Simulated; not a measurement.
# N2, r2SCAN: a self-consistent calculation at fixed positions

Program: an electronic-structure code (development build), plane waves with its own PAW datasets. The cell is a crystal's, with a point defect. It was generated, and needn't be a real material.

## Input

Lengths are in Å, energies in eV and positions fractional. Keys for the starting density, mixing and convergence are left out.

```yaml
crystal:
  lattice:
    - [1.931445, 3.172063, 0.01753]
    - [-1.712285, 3.04553, 0.059042]
    - [-0.034267, 0.036494, 3.079811]
  atoms:
    - { symbol: "N", position: [0.382246, 0.302028, 0.509017] }
    - { symbol: "N", position: [0.705886, 0.608428, 0.516648] }
kpoints:
  mp_grid: { grid: [6, 6, 6], shift: [0.0, 0.0, 0.0] }
magnetization:
  spin_polarized: false
scf:
  occupations: { method: gaussian, width: 0.0501 }
  lower_state_search: "off"
hamiltonian:
  pseudopotentials: { kind: paw }
  xc: r2scan
basis:
  ecutwfc: 500
```

## Result

- Free energy: -760.2527 eV per cell, -380.1263 eV per atom (its zero depends on the PAW datasets)
- Energy extrapolated to zero smearing: -760.2518 eV per cell
- Valence electrons: 10
- k-points at the start of the run: 112
- Spin: not polarised

Electrons near each atom are the smooth valence density's integral over a sphere (radii in Å: N 1.02). The spheres may overlap, only waves up to 11 Å⁻¹ are summed, and the values aren't ionic charges.

| Atom | Electrons |
|---|---|
| N 1 | 4.07 |
| N 2 | 4.07 |

Long-wave Fourier components of the smooth valence density, as its integral over the cell times exp(-iG·r), in electrons:

| h k l | d, Å | Re | Im |
|---|---|---|---|
| 1 0 0 | 3.238 | -3.34 | 0.95 |
| 1 1 0 | 3.102 | -2.57 | -0.01 |
| 0 0 1 | 3.079 | -6.28 | 0.51 |
| 0 1 0 | 3.045 | -3.47 | -1.00 |
| 1 0 -1 | 2.240 | 2.36 | -0.47 |
| 1 0 1 | 2.222 | 2.06 | -0.77 |
| 1 1 1 | 2.213 | 1.86 | -0.14 |
| 0 1 1 | 2.201 | 2.34 | 0.48 |
| 1 1 -1 | 2.158 | 1.61 | 0.14 |
| 0 1 -1 | 2.131 | 2.28 | 0.86 |
| 2 1 0 | 1.855 | 3.04 | -0.85 |
| 1 -1 0 | 1.818 | 2.61 | -1.63 |
| 1 2 0 | 1.746 | 2.64 | 0.78 |
| 2 0 0 | 1.619 | -0.86 | 0.53 |

This state isn't known to be the ground state.
